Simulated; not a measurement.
# Ho2K2Se6Zn2, a composed functional: a self-consistent calculation at fixed positions

Program: an electronic-structure code (development build), plane waves with its own PAW datasets. The cell is a known structure type with other elements put in, then strained and with its atoms displaced. It was generated, and needn't be a real material.

## Input

Lengths are in Å, energies in eV and positions fractional. Keys for the starting density, mixing and convergence are left out.

```yaml
crystal:
  lattice:
    - [4.083533, 0.00357, -0.008462]
    - [2.034927, -7.824283, -0.02801]
    - [0.022342, -0.032772, -10.786932]
  atoms:
    - { symbol: Ho, position: [0.072156, 0.026292, 0.969218] }
    - { symbol: Ho, position: [0.961629, 0.998017, 0.492222] }
    - { symbol: K, position: [0.775787, 0.535187, 0.761998] }
    - { symbol: K, position: [0.212052, 0.519538, 0.241031] }
    - { symbol: Se, position: [0.393229, 0.251718, 0.928155] }
    - { symbol: Se, position: [0.61299, 0.739392, 0.458532] }
    - { symbol: Se, position: [0.585228, 0.775091, 0.060226] }
    - { symbol: Se, position: [0.328316, 0.251244, 0.58181] }
    - { symbol: Se, position: [0.075527, 0.884303, 0.760999] }
    - { symbol: Se, position: [0.93236, 0.121946, 0.244934] }
    - { symbol: Zn, position: [0.503154, 0.046893, 0.725175] }
    - { symbol: Zn, position: [0.515643, 0.932336, 0.224056] }
kpoints:
  mp_grid: { grid: [5, 3, 2], shift: [0.0, 0.5, 0.0] }
magnetization:
  spin_polarized: false
scf:
  occupations: { method: fermi_dirac }
  lower_state_search: standard
hamiltonian:
  pseudopotentials: { kind: paw }
  xc: { exchange: r2scan, correlation: pbe }
basis:
  ecutwfc: 500
```

## Result

- Free energy: -65270.4465 eV per cell, -5439.2039 eV per atom (its zero depends on the PAW datasets)
- Energy extrapolated to zero smearing: -65270.0873 eV per cell
- Valence electrons: 180
- k-points at the start of the run: 16
- Spin: not polarised

Electrons near each atom are the smooth valence density's integral over a sphere (radii in Å: Ho 1.40, K 1.40, Se 1.40, Zn 1.40). The spheres may overlap, only waves up to 11 Å⁻¹ are summed, and the values aren't ionic charges.

| Atom | Electrons |
|---|---|
| Ho 1 | 19.00 |
| Ho 2 | 18.75 |
| K 3 | 7.81 |
| K 4 | 7.80 |
| Se 5 | 15.16 |
| Se 6 | 15.03 |
| Se 7 | 15.29 |
| Se 8 | 15.16 |
| Se 9 | 15.31 |
| Se 10 | 15.15 |
| Zn 11 | 11.52 |
| Zn 12 | 11.41 |

Long-wave Fourier components of the smooth valence density, as its integral over the cell times exp(-iG·r), in electrons:

| h k l | d, Å | Re | Im |
|---|---|---|---|
| 0 0 1 | 10.787 | 2.27 | 7.50 |
| 0 1 0 | 7.826 | 66.6 | 0.50 |
| 0 1 1 | 6.353 | 13.0 | 0.26 |
| 0 1 -1 | 6.316 | -7.72 | -5.43 |
| 0 0 2 | 5.393 | 10.7 | -0.50 |
| 0 1 2 | 4.454 | 9.00 | 1.40 |
| 0 1 -2 | 4.428 | 6.95 | 0.20 |
| 1 0 0 | 3.953 | -0.82 | -6.87 |
| 1 1 0 | 3.950 | -3.51 | -9.84 |
| 0 2 0 | 3.913 | 7.92 | -4.35 |
| 1 1 1 | 3.715 | -12.2 | -12.5 |
| 1 0 1 | 3.715 | 9.91 | -9.21 |
| 1 0 -1 | 3.709 | -19.0 | -10.0 |
| 1 1 -1 | 3.702 | 13.8 | -5.69 |

This state isn't known to be the ground state.
